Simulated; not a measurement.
# La4Ni2O8, PBEsol: a self-consistent calculation at fixed positions

Program: an electronic-structure code (development build), plane waves with its own PAW datasets. The cell matches entry 1006042 of the Crystallography Open Database, at 0.974 times its volume per atom.

## Input

Lengths are in Å, energies in eV and positions fractional. Keys for the starting density, mixing and convergence are left out.

```yaml
crystal:
  lattice:
    - [-2.70678493, 0.0, 6.22504037]
    - [0.0, -5.44816168, 0.0]
    - [2.70678493, 0.0, 6.22504037]
  symmetry: { detect: false, time_reversal: true }
  atoms:
    - { symbol: La, position: [0.3657, 0.012, 0.3657] }
    - { symbol: La, position: [0.8657, 0.488, 0.8657] }
    - { symbol: La, position: [0.6343, 0.988, 0.6343] }
    - { symbol: La, position: [0.1343, 0.512, 0.1343] }
    - { symbol: Ni, position: [0.0, 0.0, 0.0], spin: 2.0 }
    - { symbol: Ni, position: [0.5, 0.5, 0.5], spin: 2.0 }
    - { symbol: O, position: [0.734, 0.75, 0.234] }
    - { symbol: O, position: [0.766, 0.25, 0.266] }
    - { symbol: O, position: [0.266, 0.25, 0.766] }
    - { symbol: O, position: [0.234, 0.75, 0.734] }
    - { symbol: O, position: [0.179, 0.947, 0.179] }
    - { symbol: O, position: [0.679, 0.553, 0.679] }
    - { symbol: O, position: [0.821, 0.053, 0.821] }
    - { symbol: O, position: [0.321, 0.447, 0.321] }
kpoints:
  mp_grid: { grid: [4, 4, 4], shift: [0.5, 0.5, 0.5] }
magnetization:
  spin_polarized: true
scf:
  occupations: { method: fermi_dirac }
  lower_state_search: standard
hamiltonian:
  pseudopotentials: { kind: paw }
  xc: pbesol
basis:
  ecutwfc: 420
```

## Result

- Free energy: -40758.7477 eV per cell, -2911.3391 eV per atom (its zero depends on the PAW datasets)
- Energy extrapolated to zero smearing: -40758.7344 eV per cell
- Valence electrons: 128
- k-points at the start of the run: 32
- Spin: collinear
- Total spin moment of the cell: about 0.0 μB

Electrons near each atom are the smooth valence density's integral over a sphere (radii in Å: La 1.40, Ni 1.38, O 0.95). The spheres may overlap, only waves up to 11 Å⁻¹ are summed, and the values aren't ionic charges. The spin moments are the program's own, from other spheres that don't overlap.

| Atom | Electrons | Spin moment, μB |
|---|---|---|
| La 1 | 8.31 | 0.01 |
| La 2 | 8.31 | -0.01 |
| La 3 | 8.31 | 0.01 |
| La 4 | 8.31 | -0.01 |
| Ni 5 | 18.32 | 1.17 |
| Ni 6 | 18.32 | -1.17 |
| O 7 | 5.74 | 0.00 |
| O 8 | 5.74 | 0.00 |
| O 9 | 5.74 | 0.00 |
| O 10 | 5.74 | 0.00 |
| O 11 | 5.61 | 0.07 |
| O 12 | 5.61 | -0.07 |
| O 13 | 5.61 | 0.07 |
| O 14 | 5.61 | -0.07 |

Long-wave Fourier components of the smooth valence density, as its integral over the cell times exp(-iG·r), in electrons:

| h k l | d, Å | Re | Im |
|---|---|---|---|
| 1 0 1 | 6.225 | 37.4 | 0.00 |
| 1 1 1 | 4.100 | 3.04 | 0.00 |
| 1 -1 1 | 4.100 | -3.04 | 0.00 |
| 0 1 1 | 3.670 | 23.1 | 0.00 |
| 0 1 -1 | 3.670 | 23.1 | 0.00 |
| 1 1 0 | 3.670 | 23.1 | 0.00 |
| 1 -1 0 | 3.670 | 23.1 | 0.00 |
| 2 0 2 | 3.112 | 23.8 | 0.00 |
| 1 1 2 | 2.819 | 22.1 | 0.00 |
| 1 -1 2 | 2.819 | 22.1 | 0.00 |
| 2 1 1 | 2.819 | 22.1 | 0.00 |
| 2 -1 1 | 2.819 | 22.1 | 0.00 |
| 0 2 0 | 2.724 | 35.7 | 0.00 |
| 1 0 -1 | 2.707 | 39.2 | 0.00 |

This state isn't known to be the ground state.
